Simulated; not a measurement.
# Lu2Ni4, RPBE +U: a self-consistent calculation at fixed positions

Program: an electronic-structure code (development build), plane waves with its own PAW datasets. The cell is a known structure type with other elements put in, then strained and with its atoms displaced. It was generated, and needn't be a real material.

## Input

Lengths are in Å, energies in eV and positions fractional. Keys for the starting density, mixing and convergence are left out.

```yaml
crystal:
  lattice:
    - [-0.072223, 3.486765, 3.491665]
    - [3.530836, 0.06349, 3.355952]
    - [3.583957, 3.404173, 0.010369]
  atoms:
    - { symbol: Lu, position: [0.0121, 0.997778, 0.982074] }
    - { symbol: Lu, position: [0.317071, 0.209984, 0.258936] }
    - { symbol: Ni, position: [0.577848, 0.617388, 0.685717], spin: 2, spin_axis: [0.43756, -0.82816, 0.35028] }
    - { symbol: Ni, position: [0.154646, 0.628542, 0.644483], spin: 2, spin_axis: [0.26662, -0.69381, -0.66899] }
    - { symbol: Ni, position: [0.592149, 0.61383, 0.158507], spin: 2, spin_axis: [-0.0798, -0.73887, 0.66911] }
    - { symbol: Ni, position: [0.628725, 0.110387, 0.657014], spin: 2, spin_axis: [-0.35881, -0.22354, -0.90625] }
kpoints:
  mp_grid: { grid: [5, 5, 5], shift: [0.0, 0.5, 0.5] }
magnetization:
  noncollinear: true
  spin_orbit: false
scf:
  occupations: { method: fermi_dirac, width: 0.0135 }
hamiltonian:
  pseudopotentials: { kind: paw }
  xc: rpbe
  hubbard:
    projectors: all-electron-ortho-atomic
    sites: [{ species: Ni, l: d, u: 4.03, j: 0.82 }]
basis:
  ecutwfc: 420
```

## Result

- Free energy: -52863.4761 eV per cell, -8810.5793 eV per atom (its zero depends on the PAW datasets)
- Energy extrapolated to zero smearing: -52863.4758 eV per cell
- Valence electrons: 122
- k-points at the start of the run: 125
- Spin: spinor wavefunctions, with every site's spin moment under 0.01 μB

Electrons near each atom are the smooth valence density's integral over a sphere (radii in Å: Lu 1.40, Ni 1.38). The spheres may overlap, only waves up to 11 Å⁻¹ are summed, and the values aren't ionic charges.

| Atom | Electrons |
|---|---|
| Lu 1 | 23.13 |
| Lu 2 | 23.28 |
| Ni 3 | 18.22 |
| Ni 4 | 18.07 |
| Ni 5 | 18.05 |
| Ni 6 | 18.05 |

Eigenvalues of the Hubbard occupation matrices (spin and orbital together):

- Ni 3 3d: 0.87 0.87 0.87 0.87 0.91 0.91 0.91 0.91 0.92 0.92
- Ni 4 3d: 0.87 0.87 0.87 0.87 0.90 0.90 0.92 0.92 0.92 0.92
- Ni 5 3d: 0.87 0.87 0.87 0.88 0.91 0.91 0.91 0.91 0.92 0.92
- Ni 6 3d: 0.87 0.87 0.87 0.87 0.91 0.91 0.91 0.91 0.92 0.92

Long-wave Fourier components of the smooth valence density, as its integral over the cell times exp(-iG·r), in electrons:

| h k l | d, Å | Re | Im |
|---|---|---|---|
| 1 0 0 | 4.122 | -16.8 | -5.68 |
| 1 1 1 | 4.013 | -0.59 | 3.17 |
| 0 0 1 | 3.989 | 3.00 | 8.57 |
| 0 1 0 | 3.910 | 2.94 | 2.76 |
| 0 1 1 | 3.592 | -3.12 | -0.54 |
| 1 1 0 | 3.415 | 11.1 | 3.04 |
| 1 0 1 | 3.411 | 2.02 | 8.90 |
| 1 0 -1 | 2.520 | 27.4 | -2.62 |
| 1 -1 0 | 2.479 | 26.6 | -2.70 |
| 1 1 2 | 2.468 | 28.6 | -4.39 |
| 2 1 1 | 2.466 | 28.5 | -5.17 |
| 1 2 1 | 2.432 | 28.9 | -0.84 |
| 0 1 -1 | 2.364 | 28.2 | 2.37 |
| 1 -1 -1 | 2.179 | 39.8 | 23.7 |

This state isn't known to be the ground state.
